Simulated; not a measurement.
# Co2Zn6, a composed functional: a self-consistent calculation at fixed positions

Program: an electronic-structure code (development build), plane waves with its own PAW datasets. The cell is a known structure type with other elements put in, at an estimated volume. It was generated, and needn't be a real material.

## Input

Lengths are in Å, energies in eV and positions fractional. Keys for the starting density, mixing and convergence are left out.

```yaml
crystal:
  lattice:
    - [0.0, 3.67325, 0.0]
    - [3.67325, 0.0, 0.0]
    - [1.836625, 1.836625, -7.578015]
  atoms:
    - { symbol: Co, position: [0.11755, 0.11755, 0.7649] }
    - { symbol: Co, position: [0.88245, 0.88245, 0.2351] }
    - { symbol: Zn, position: [0.5, 0.0, 0.0] }
    - { symbol: Zn, position: [0.0, 0.5, 0.0] }
    - { symbol: Zn, position: [0.75, 0.25, 0.5] }
    - { symbol: Zn, position: [0.25, 0.75, 0.5] }
    - { symbol: Zn, position: [0.62872, 0.62872, 0.74256] }
    - { symbol: Zn, position: [0.37128, 0.37128, 0.25744] }
kpoints:
  mp_grid: { grid: [3, 3, 1], shift: [0, 0, 0] }
magnetization:
  spin_polarized: false
scf:
  occupations: { method: fermi_dirac }
hamiltonian:
  pseudopotentials: { kind: paw }
  xc:
    exchange: pbe
    correlation: pbe
    exx: { coeff: 0.106, omega: 0.32 }
basis:
  ecutwfc: 420
```

## Result

The hybrid ran on the mesh above. Its free energy and density were then corrected to a 5×5×3 mesh, by adding the change that a PBE run showed between the two meshes.

- Free energy: -30164.1839 eV per cell, -3770.5230 eV per atom (its zero depends on the PAW datasets)
- Valence electrons: 106
- k-points at the start of the run: 4
- Spin: not polarised

Electrons near each atom are the smooth valence density's integral over a sphere (radii in Å: Co 1.39, Zn 1.40). The spheres may overlap, only waves up to 11 Å⁻¹ are summed, and the values aren't ionic charges.

| Atom | Electrons |
|---|---|
| Co 1 | 16.71 |
| Co 2 | 16.71 |
| Zn 3 | 11.61 |
| Zn 4 | 11.61 |
| Zn 5 | 11.52 |
| Zn 6 | 11.52 |
| Zn 7 | 11.56 |
| Zn 8 | 11.56 |

Long-wave Fourier components of the smooth valence density, as its integral over the cell times exp(-iG·r), in electrons:

| h k l | d, Å | Re | Im |
|---|---|---|---|
| 0 0 1 | 7.578 | 1.96 | 0.00 |
| 0 0 2 | 3.789 | -8.64 | 0.00 |
| 0 1 0 | 3.570 | 7.60 | 0.00 |
| 0 1 1 | 3.570 | 7.60 | 0.00 |
| 1 0 0 | 3.570 | 7.60 | 0.00 |
| 1 0 1 | 3.570 | 7.60 | 0.00 |
| 0 1 2 | 2.971 | -2.45 | 0.00 |
| 0 1 -1 | 2.971 | -2.45 | 0.00 |
| 1 0 2 | 2.971 | -2.45 | 0.00 |
| 1 0 -1 | 2.971 | -2.45 | 0.00 |
| 1 1 1 | 2.597 | 7.74 | 0.00 |
| 1 -1 0 | 2.597 | 7.75 | 0.00 |
| 0 0 3 | 2.526 | -4.24 | 0.00 |
| 1 1 0 | 2.457 | 1.38 | 0.00 |

This state isn't known to be the ground state.
